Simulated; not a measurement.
# Ag4Cd4, r2SCAN: a self-consistent calculation at fixed positions

Program: an electronic-structure code (development build), plane waves with its own PAW datasets. The cell is strained, with displaced atoms. It was generated, and needn't be a real material.

## Input

Lengths are in Å, energies in eV and positions fractional. Keys for the starting density, mixing and convergence are left out.

```yaml
crystal:
  lattice:
    - [6.663582, 3.313683, -0.051126]
    - [-0.060261, 6.747889, -0.00729]
    - [-0.02374, -0.003645, 3.360253]
  atoms:
    - { symbol: Ag, position: [0.987614, 0.010779, 0.993045] }
    - { symbol: Ag, position: [0.985877, 0.503946, 0.999891] }
    - { symbol: Ag, position: [0.506871, 0.260265, 0.988336] }
    - { symbol: Ag, position: [0.49992, 0.750837, 0.00731] }
    - { symbol: Cd, position: [0.249514, 0.128091, 0.498831] }
    - { symbol: Cd, position: [0.249891, 0.623537, 0.515053] }
    - { symbol: Cd, position: [0.749257, 0.374944, 0.499987] }
    - { symbol: Cd, position: [0.759022, 0.859583, 0.49603] }
kpoints:
  mp_grid: { grid: [3, 3, 5], shift: [0.5, 0.5, 0.0] }
magnetization:
  spin_polarized: false
scf:
  occupations: { method: methfessel_paxton, width: 0.2814 }
  lower_state_search: "off"
hamiltonian:
  pseudopotentials: { kind: paw }
  xc: r2scan
basis:
  ecutwfc: 500
```

## Result

- Free energy: -63488.9815 eV per cell, -7936.1227 eV per atom (its zero depends on the PAW datasets)
- Energy extrapolated to zero smearing: -63488.9806 eV per cell
- Valence electrons: 156
- k-points at the start of the run: 23
- Spin: not polarised

Electrons near each atom are the smooth valence density's integral over a sphere (radii in Å: Ag 1.40, Cd 1.40). The spheres may overlap, only waves up to 11 Å⁻¹ are summed, and the values aren't ionic charges.

| Atom | Electrons |
|---|---|
| Ag 1 | 18.08 |
| Ag 2 | 18.11 |
| Ag 3 | 18.08 |
| Ag 4 | 18.08 |
| Cd 5 | 18.73 |
| Cd 6 | 18.75 |
| Cd 7 | 18.82 |
| Cd 8 | 18.78 |

Long-wave Fourier components of the smooth valence density, as its integral over the cell times exp(-iG·r), in electrons:

| h k l | d, Å | Re | Im |
|---|---|---|---|
| 1 0 0 | 6.692 | 0.91 | 3.60 |
| 0 1 0 | 6.069 | -2.68 | 0.10 |
| 1 1 0 | 5.982 | 1.02 | -1.13 |
| 1 -1 0 | 3.753 | 2.08 | -1.03 |
| 2 1 0 | 3.691 | -2.01 | -0.22 |
| 1 2 0 | 3.373 | -3.30 | -4.56 |
| 0 0 1 | 3.360 | -3.21 | 1.88 |
| 2 0 0 | 3.346 | -3.56 | 4.76 |
| 0 2 0 | 3.034 | -2.93 | -0.81 |
| 1 0 -1 | 3.020 | -2.23 | 2.43 |
| 2 2 0 | 2.991 | 1.58 | 4.73 |
| 1 0 1 | 2.986 | 0.63 | 2.80 |
| 0 1 1 | 2.945 | 1.24 | -1.74 |
| 1 1 -1 | 2.940 | 4.13 | -2.46 |

This state isn't known to be the ground state.
